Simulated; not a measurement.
# FeO3Ru, LDA: a self-consistent calculation at fixed positions

Program: an electronic-structure code (development build), plane waves with its own PAW datasets. The cell is a known structure type with other elements put in, then strained and with its atoms displaced. It was generated, and needn't be a real material.

## Input

Lengths are in Å, energies in eV and positions fractional. Keys for the starting density, mixing and convergence are left out.

```yaml
crystal:
  lattice:
    - [3.478269, -0.015751, 0.080202]
    - [-0.015751, 3.502701, 0.00351]
    - [0.080202, 0.00351, 3.37557]
  atoms:
    - { symbol: Fe, position: [0.489228, 0.463206, 0.496366], spin: 4, spin_axis: [0.02375, 0.00104, 0.99972] }
    - { symbol: O, position: [0.529987, 0.527941, 0.989424] }
    - { symbol: O, position: [0.013056, 0.476831, 0.481191] }
    - { symbol: O, position: [0.484488, 0.010511, 0.495915] }
    - { symbol: Ru, position: [0.02027, 0.005975, 0.991872], spin: -2, spin_axis: [0.02375, 0.00104, 0.99972] }
kpoints:
  mp_grid: { grid: [5, 5, 5], shift: [0.0, 0.0, 0.5] }
magnetization:
  noncollinear: true
  spin_orbit: false
scf:
  occupations: { method: fermi_dirac }
hamiltonian:
  pseudopotentials: { kind: paw }
  xc: lda
basis:
  ecutwfc: 420
```

## Result

- Free energy: -11836.4374 eV per cell, -2367.2875 eV per atom (its zero depends on the PAW datasets)
- Energy extrapolated to zero smearing: -11836.3566 eV per cell
- Valence electrons: 50
- k-points at the start of the run: 63
- Spin: spinor wavefunctions
- Total spin moment of the cell: about (0.0, 0.0, -1.1) μB

Electrons near each atom are the smooth valence density's integral over a sphere (radii in Å: Fe 1.40, O 0.95, Ru 1.40). The spheres may overlap, only waves up to 11 Å⁻¹ are summed, and the values aren't ionic charges. The spin moments are the program's own, under a smooth weight round each atom that overlaps its neighbours', so an atom can show some of a neighbour's spin and they needn't add up to the total.

| Atom | Electrons | Spin moment (x, y, z), μB |
|---|---|---|
| Fe 1 | 19.96 | 0.01, 0.00, 0.46 |
| O 2 | 5.85 | 0.00, 0.00, -0.01 |
| O 3 | 5.83 | 0.00, 0.00, 0.00 |
| O 4 | 5.88 | 0.00, 0.00, 0.02 |
| Ru 5 | 14.80 | -0.03, 0.00, -1.22 |

Long-wave Fourier components of the smooth valence density, as its integral over the cell times exp(-iG·r), in electrons:

| h k l | d, Å | Re | Im |
|---|---|---|---|
| 0 1 0 | 3.503 | -5.77 | -3.39 |
| 1 0 0 | 3.475 | -6.14 | -2.16 |
| 0 0 1 | 3.373 | -6.14 | -0.09 |
| 1 0 1 | 2.479 | 14.0 | 1.10 |
| 1 -1 0 | 2.478 | 14.1 | -2.17 |
| 1 1 0 | 2.456 | 13.2 | -0.03 |
| 0 1 1 | 2.432 | 13.4 | 4.15 |
| 0 1 -1 | 2.427 | 13.7 | 2.72 |
| 1 0 -1 | 2.366 | 13.6 | 1.03 |
| 1 -1 1 | 2.028 | 6.61 | 1.39 |
| 1 1 1 | 2.019 | 6.78 | -3.57 |
| 1 -1 -1 | 1.968 | 6.12 | -0.09 |
| 1 1 -1 | 1.953 | 6.08 | -4.85 |
| 0 2 0 | 1.751 | 18.2 | 2.43 |

This state isn't known to be the ground state.
